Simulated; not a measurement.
# CrKP2S6, PBE: a self-consistent calculation at fixed positions

Program: an electronic-structure code (development build), plane waves with its own PAW datasets. The cell is a crystal's, with a point defect. It was generated, and needn't be a real material.

## Input

Lengths are in Å, energies in eV and positions fractional. Keys for the starting density, mixing and convergence are left out.

```yaml
crystal:
  lattice:
    - [4.253608, 4.793508, -0.001412]
    - [4.259636, -4.798862, 0.004818]
    - [0.872803, 0.003508, -6.246871]
  atoms:
    - { symbol: Cr, position: [0.507008, 0.494276, 0.005529] }
    - { symbol: K, position: [0.088563, 0.89217, 0.499507] }
    - { symbol: P, position: [0.047527, 0.354879, 0.91926] }
    - { symbol: P, position: [0.635618, 0.955078, 0.079523] }
    - { symbol: S, position: [0.520816, 0.174067, 0.233859] }
    - { symbol: S, position: [0.499396, 0.84495, 0.818342] }
    - { symbol: S, position: [0.145215, 0.481331, 0.169912] }
    - { symbol: S, position: [0.312082, 0.367252, 0.717644] }
    - { symbol: S, position: [0.635796, 0.688929, 0.277666] }
    - { symbol: S, position: [0.975399, 0.028369, 0.012174] }
kpoints:
  mp_grid: { grid: [3, 3, 3], shift: [0.5, 0.5, 0.5] }
magnetization:
  spin_polarized: false
scf:
  occupations: { method: fermi_dirac }
  lower_state_search: "off"
hamiltonian:
  pseudopotentials: { kind: paw }
  xc: pbe
basis:
  ecutwfc: 420
```

## Result

- Free energy: -11842.2680 eV per cell, -1184.2268 eV per atom (its zero depends on the PAW datasets)
- Energy extrapolated to zero smearing: -11842.1024 eV per cell
- Valence electrons: 69
- k-points at the start of the run: 14
- Spin: not polarised

Electrons near each atom are the smooth valence density's integral over a sphere (radii in Å: Cr 1.40, K 1.40, P 1.39, S 1.32). The spheres may overlap, only waves up to 11 Å⁻¹ are summed, and the values aren't ionic charges.

| Atom | Electrons |
|---|---|
| Cr 1 | 13.27 |
| K 2 | 7.79 |
| P 3 | 5.35 |
| P 4 | 5.61 |
| S 5 | 5.55 |
| S 6 | 5.39 |
| S 7 | 5.52 |
| S 8 | 5.47 |
| S 9 | 5.49 |
| S 10 | 5.51 |

Long-wave Fourier components of the smooth valence density, as its integral over the cell times exp(-iG·r), in electrons:

| h k l | d, Å | Re | Im |
|---|---|---|---|
| 0 1 0 | 6.338 | -5.53 | 1.43 |
| 1 0 0 | 6.329 | -12.1 | -5.15 |
| 0 0 1 | 6.247 | 19.8 | -5.62 |
| 1 -1 0 | 4.796 | 16.4 | 6.70 |
| 1 0 1 | 4.698 | -5.99 | 6.27 |
| 0 1 1 | 4.697 | -10.5 | -5.54 |
| 0 1 -1 | 4.237 | -12.5 | -6.03 |
| 1 0 -1 | 4.231 | -17.8 | 2.72 |
| 1 1 0 | 4.216 | 6.74 | 3.79 |
| 1 -1 1 | 3.807 | 4.04 | 13.2 |
| 1 -1 -1 | 3.802 | 10.1 | 10.7 |
| 1 1 1 | 3.742 | 6.35 | 0.24 |
| 1 1 -1 | 3.290 | 0.62 | -1.43 |
| 0 2 0 | 3.169 | 12.2 | 9.50 |

This state isn't known to be the ground state.
